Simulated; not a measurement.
# As4H18Ag2Br2N2, PBE: a self-consistent calculation at fixed positions

Program: an electronic-structure code (development build), plane waves with its own PAW datasets. The cell is a stack of two films. It was generated, and needn't be a real material.

## Input

Lengths are in Å, energies in eV and positions fractional. Keys for the starting density, mixing and convergence are left out.

```yaml
crystal:
  lattice:
    - [6.245336, -0.056943, 0.116236]
    - [-0.061044, 6.507499, -0.166597]
    - [0.210328, -0.281201, 10.897411]
  atoms:
    - { symbol: As, position: [0.473803, 0.786573, 0.491875] }
    - { symbol: As, position: [0.974315, 0.786712, 0.198725] }
    - { symbol: As, position: [0.471523, 0.284241, 0.196142] }
    - { symbol: As, position: [0.968163, 0.288375, 0.489096] }
    - { symbol: H, position: [0.214449, 0.718088, 0.052821] }
    - { symbol: H, position: [0.716942, 0.539313, 0.162255] }
    - { symbol: H, position: [0.220553, 0.355091, 0.050609] }
    - { symbol: H, position: [0.724001, 0.53626, 0.53199] }
    - { symbol: H, position: [0.71257, 0.537093, 0.45228] }
    - { symbol: H, position: [0.9052, 0.037613, 0.349101] }
    - { symbol: H, position: [0.720134, 0.537779, 0.241907] }
    - { symbol: H, position: [0.530123, 0.038505, 0.347508] }
    - { symbol: H, position: [0.217051, 0.851016, 0.054274] }
    - { symbol: H, position: [0.400916, 0.038749, 0.346546] }
    - { symbol: H, position: [0.213427, 0.217807, 0.05101] }
    - { symbol: H, position: [0.036902, 0.038419, 0.34612] }
    - { symbol: Ag, position: [0.849714, 0.03633, 0.801494] }
    - { symbol: Ag, position: [0.35014, 0.002629, 0.677474] }
    - { symbol: Br, position: [0.852007, 0.741869, 0.937147] }
    - { symbol: Br, position: [0.348735, 0.211602, 0.90752] }
    - { symbol: "N", position: [0.848121, 0.335593, 0.723993] }
    - { symbol: "N", position: [0.347892, 0.702697, 0.750588] }
    - { symbol: H, position: [0.848958, 0.441758, 0.788462] }
    - { symbol: H, position: [0.343296, 0.590685, 0.689672] }
    - { symbol: H, position: [0.999607, 0.34601, 0.679035] }
    - { symbol: H, position: [0.498288, 0.694912, 0.796806] }
    - { symbol: H, position: [0.200283, 0.69354, 0.796229] }
    - { symbol: H, position: [0.701582, 0.345915, 0.67605] }
kpoints:
  mp_grid: { grid: [3, 3, 2], shift: [0.5, 0.0, 0.0] }
magnetization:
  spin_polarized: false
scf:
  occupations: { method: fermi_dirac, width: 0.0263 }
  lower_state_search: "off"
hamiltonian:
  pseudopotentials: { kind: paw }
  xc: pbe
basis:
  ecutwfc: 420
```

## Result

- Free energy: -41212.0539 eV per cell, -1471.8591 eV per atom (its zero depends on the PAW datasets)
- Energy extrapolated to zero smearing: -41212.0351 eV per cell
- Valence electrons: 140
- k-points at the start of the run: 10
- Spin: not polarised

Electrons near each atom are the smooth valence density's integral over a sphere (radii in Å: As 1.40, H 0.66, Ag 1.40, Br 1.40, N 1.02). The spheres may overlap, only waves up to 11 Å⁻¹ are summed, and the values aren't ionic charges.

| Atom | Electrons |
|---|---|
| As 1 | 13.67 |
| As 2 | 13.56 |
| As 3 | 13.53 |
| As 4 | 13.61 |
| H 5 | 0.69 |
| H 6 | 0.67 |
| H 7 | 0.67 |
| H 8 | 0.68 |
| H 9 | 0.65 |
| H 10 | 0.70 |
| H 11 | 0.66 |
| H 12 | 0.72 |
| H 13 | 0.69 |
| H 14 | 0.72 |
| H 15 | 0.69 |
| H 16 | 0.71 |
| Ag 17 | 18.01 |
| Ag 18 | 18.06 |
| Br 19 | 6.10 |
| Br 20 | 6.11 |
| N 21 | 5.47 |
| N 22 | 5.48 |
| H 23 | 1.08 |
| H 24 | 1.08 |
| H 25 | 0.90 |
| H 26 | 0.83 |
| H 27 | 0.92 |
| H 28 | 0.84 |

Long-wave Fourier components of the smooth valence density, as its integral over the cell times exp(-iG·r), in electrons:

| h k l | d, Å | Re | Im |
|---|---|---|---|
| 0 0 1 | 10.881 | -11.3 | 19.5 |
| 0 1 0 | 6.500 | 28.5 | -3.21 |
| 1 0 0 | 6.241 | 0.04 | 0.05 |
| 0 1 -1 | 5.710 | -4.63 | -22.7 |
| 1 0 1 | 5.503 | 8.42 | 4.81 |
| 0 1 1 | 5.460 | 2.01 | 24.4 |
| 0 0 2 | 5.441 | -22.5 | -8.65 |
| 1 0 -1 | 5.329 | 7.46 | 5.27 |
| 1 -1 0 | 4.541 | -4.37 | -3.07 |
| 1 1 0 | 4.464 | 1.29 | -7.50 |
| 1 -1 1 | 4.287 | -0.17 | -40.3 |
| 0 1 -2 | 4.281 | -18.5 | 1.65 |
| 1 0 2 | 4.179 | -16.9 | 8.95 |
| 1 1 -1 | 4.142 | -23.2 | 40.0 |

This state isn't known to be the ground state.
